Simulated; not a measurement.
# ThAu2In, BLYP: a self-consistent calculation at fixed positions

Program: an electronic-structure code (development build), plane waves with its own PAW datasets. The cell is strained, with displaced atoms. It was generated, and needn't be a real material.

## Input

Lengths are in Å, energies in eV and positions fractional. Keys for the starting density, mixing and convergence are left out.

```yaml
crystal:
  lattice:
    - [0.017221, 3.678453, 3.667851]
    - [3.453862, 0.036469, 3.648602]
    - [3.464751, 3.670093, 0.025581]
  atoms:
    - { symbol: Th, position: [0.484997, 0.435845, 0.513253] }
    - { symbol: Au, position: [0.232059, 0.252642, 0.248524] }
    - { symbol: Au, position: [0.762058, 0.804644, 0.775933] }
    - { symbol: In, position: [0.966496, 0.968281, 0.119942] }
kpoints:
  mp_grid: { grid: [4, 5, 4], shift: [0.0, 0.5, 0.0] }
magnetization:
  spin_polarized: false
scf:
  occupations: { method: fermi_dirac, width: 0.0345 }
  lower_state_search: "off"
hamiltonian:
  pseudopotentials: { kind: paw }
  xc: blyp
basis:
  ecutwfc: 420
```

## Result

- Free energy: -45232.5495 eV per cell, -11308.1374 eV per atom (its zero depends on the PAW datasets)
- Energy extrapolated to zero smearing: -45232.5446 eV per cell
- Valence electrons: 63
- k-points at the start of the run: 42
- Spin: not polarised

Electrons near each atom are the smooth valence density's integral over a sphere (radii in Å: Th 1.40, Au 1.40, In 1.40). The spheres may overlap, only waves up to 11 Å⁻¹ are summed, and the values aren't ionic charges.

| Atom | Electrons |
|---|---|
| Th 1 | 8.66 |
| Au 2 | 17.98 |
| Au 3 | 18.06 |
| In 4 | 11.61 |

Long-wave Fourier components of the smooth valence density, as its integral over the cell times exp(-iG·r), in electrons:

| h k l | d, Å | Re | Im |
|---|---|---|---|
| 1 1 1 | 4.164 | -6.37 | -3.49 |
| 1 0 0 | 4.137 | 5.76 | 1.46 |
| 0 0 1 | 4.126 | 3.14 | -6.19 |
| 0 1 0 | 4.109 | 8.21 | -1.49 |
| 1 0 1 | 3.656 | -13.8 | -2.93 |
| 1 1 0 | 3.645 | -13.2 | 10.3 |
| 0 1 1 | 3.451 | -12.8 | 3.61 |
| 2 1 1 | 2.597 | 26.8 | -3.53 |
| 0 1 -1 | 2.566 | 25.9 | 4.39 |
| 1 1 2 | 2.519 | 22.1 | -10.3 |
| 1 2 1 | 2.508 | 23.4 | -6.06 |
| 1 0 -1 | 2.504 | 25.3 | 7.42 |
| 1 -1 0 | 2.499 | 27.5 | 3.20 |
| 2 1 2 | 2.204 | 9.68 | -7.24 |

This state isn't known to be the ground state.
